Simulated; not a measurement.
# Sr2GaNbO6, r2SCAN: a self-consistent calculation at fixed positions

Program: an electronic-structure code (development build), plane waves with its own PAW datasets. The cell is a slab in vacuum. It was generated, and needn't be a real material.

## Input

Lengths are in Å, energies in eV and positions fractional. Keys for the starting density, mixing and convergence are left out.

```yaml
crystal:
  lattice:
    - [5.520189, 0.0, 0.0]
    - [-2.856998, 4.827024, 0.0]
    - [0.0, 0.0, 20.51644452]
  atoms:
    - { symbol: Sr, position: [0.790471, 0.187711, 0.42008013] }
    - { symbol: Sr, position: [0.435715, 0.507251, 0.52801917] }
    - { symbol: Ga, position: [0.129016, 0.86759, 0.48441153] }
    - { symbol: Nb, position: [0.804634, 0.22536, 0.5856982] }
    - { symbol: O, position: [0.948682, 0.530071, 0.53268109] }
    - { symbol: O, position: [0.258745, 0.168585, 0.41430181] }
    - { symbol: O, position: [0.488022, 0.036655, 0.53258981] }
    - { symbol: O, position: [0.974641, 0.039874, 0.5423426] }
    - { symbol: O, position: [0.772158, 0.71203, 0.429841] }
    - { symbol: O, position: [0.309357, 0.737286, 0.41616706] }
kpoints:
  mp_grid: { grid: [4, 4, 1], shift: [0.0, 0.0, 0.0] }
magnetization:
  spin_polarized: false
scf:
  occupations: { method: fermi_dirac }
  lower_state_search: "off"
hamiltonian:
  pseudopotentials: { kind: paw }
  xc: r2scan
efield:
  axis: 3
  dipole_correction: true
  amplitude: -0.053
basis:
  ecutwfc: 500
```

## Result

- Free energy: -18875.7996 eV per cell, -1887.5800 eV per atom (its zero depends on the PAW datasets)
- Energy extrapolated to zero smearing: -18875.6855 eV per cell
- Valence electrons: 82
- k-points at the start of the run: 10
- Spin: not polarised

Electrons near each atom are the smooth valence density's integral over a sphere (radii in Å: Sr 1.40, Ga 1.40, Nb 1.40, O 0.95). The spheres may overlap, only waves up to 11 Å⁻¹ are summed, and the values aren't ionic charges.

| Atom | Electrons |
|---|---|
| Sr 1 | 7.96 |
| Sr 2 | 8.04 |
| Ga 3 | 12.83 |
| Nb 4 | 12.01 |
| O 5 | 5.82 |
| O 6 | 5.46 |
| O 7 | 5.78 |
| O 8 | 5.73 |
| O 9 | 5.50 |
| O 10 | 5.46 |

Long-wave Fourier components of the smooth valence density, as its integral over the cell times exp(-iG·r), in electrons:

| h k l | d, Å | Re | Im |
|---|---|---|---|
| 0 0 1 | 20.516 | -75.0 | -2.42 |
| 0 0 2 | 10.258 | 56.6 | 3.86 |
| 0 0 3 | 6.839 | -32.9 | -3.27 |
| 0 0 4 | 5.129 | 10.6 | 0.12 |
| 1 -1 0 | 4.833 | -8.50 | -3.90 |
| 0 1 0 | 4.827 | 10.7 | -3.00 |
| 1 0 0 | 4.750 | 9.58 | 2.02 |
| 1 -1 1 | 4.705 | 4.36 | 1.30 |
| 1 -1 -1 | 4.705 | 9.83 | 8.15 |
| 0 1 1 | 4.699 | -4.22 | -0.20 |
| 0 1 -1 | 4.699 | -15.4 | 2.93 |
| 1 0 1 | 4.628 | -14.3 | 0.38 |
| 1 0 -1 | 4.628 | -3.67 | -2.11 |
| 1 -1 2 | 4.372 | 1.36 | -1.20 |

This state isn't known to be the ground state.
